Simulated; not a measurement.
# SnF4, PBE0: a self-consistent calculation at fixed positions

Program: an electronic-structure code (development build), plane waves with its own PAW datasets. The cell is strained, with displaced atoms. It was generated, and needn't be a real material.

## Input

Lengths are in Å, energies in eV and positions fractional. Keys for the starting density, mixing and convergence are left out.

```yaml
crystal:
  lattice:
    - [0.046322, 3.954904, -0.072838]
    - [4.071827, 0.046322, -0.041117]
    - [2.099329, 2.071923, -3.909663]
  atoms:
    - { symbol: Sn, position: [0.013006, 0.005577, 0.018884] }
    - { symbol: F, position: [0.267411, 0.243382, 0.507339] }
    - { symbol: F, position: [0.739439, 0.763386, 0.4612] }
    - { symbol: F, position: [0.510417, 0.012403, 0.017287] }
    - { symbol: F, position: [0.001297, 0.518637, 0.977653] }
kpoints:
  mp_grid: { grid: [3, 3, 3], shift: [0, 0, 0] }
magnetization:
  spin_polarized: false
scf:
  occupations: { method: cold, width: 0.0261 }
hamiltonian:
  pseudopotentials: { kind: paw }
  xc: pbe0
basis:
  ecutwfc: 420
```

## Result

The hybrid ran on the mesh above. Its free energy and density were then corrected to a 5×5×5 mesh, by adding the change that a PBE run showed between the two meshes.

- Free energy: -9260.6430 eV per cell, -1852.1286 eV per atom (its zero depends on the PAW datasets)
- Valence electrons: 42
- k-points at the start of the run: 14
- Spin: not polarised

Electrons near each atom are the smooth valence density's integral over a sphere (radii in Å: Sn 1.40, F 0.96). The spheres may overlap, only waves up to 11 Å⁻¹ are summed, and the values aren't ionic charges.

| Atom | Electrons |
|---|---|
| Sn 1 | 13.28 |
| F 2 | 6.74 |
| F 3 | 6.90 |
| F 4 | 6.84 |
| F 5 | 6.80 |

Long-wave Fourier components of the smooth valence density, as its integral over the cell times exp(-iG·r), in electrons:

| h k l | d, Å | Re | Im |
|---|---|---|---|
| 0 0 1 | 3.850 | 9.26 | -2.10 |
| 0 1 1 | 3.628 | 9.85 | -2.54 |
| 1 0 1 | 3.570 | 11.6 | 0.27 |
| 0 1 0 | 3.569 | 9.76 | -0.12 |
| 1 0 0 | 3.465 | 7.80 | -0.37 |
| 1 1 1 | 2.868 | 7.52 | 0.04 |
| 1 -1 0 | 2.804 | 7.51 | -1.00 |
| 1 1 2 | 2.346 | -11.7 | -2.69 |
| 1 -1 1 | 2.280 | -11.4 | -2.58 |
| 1 1 0 | 2.256 | -11.9 | 0.88 |
| 1 -1 -1 | 2.254 | -11.8 | 0.94 |
| 0 1 2 | 2.191 | 3.59 | -3.97 |
| 1 0 2 | 2.189 | 2.41 | -0.06 |
| 0 1 -1 | 2.152 | 4.13 | 1.90 |

This state isn't known to be the ground state.
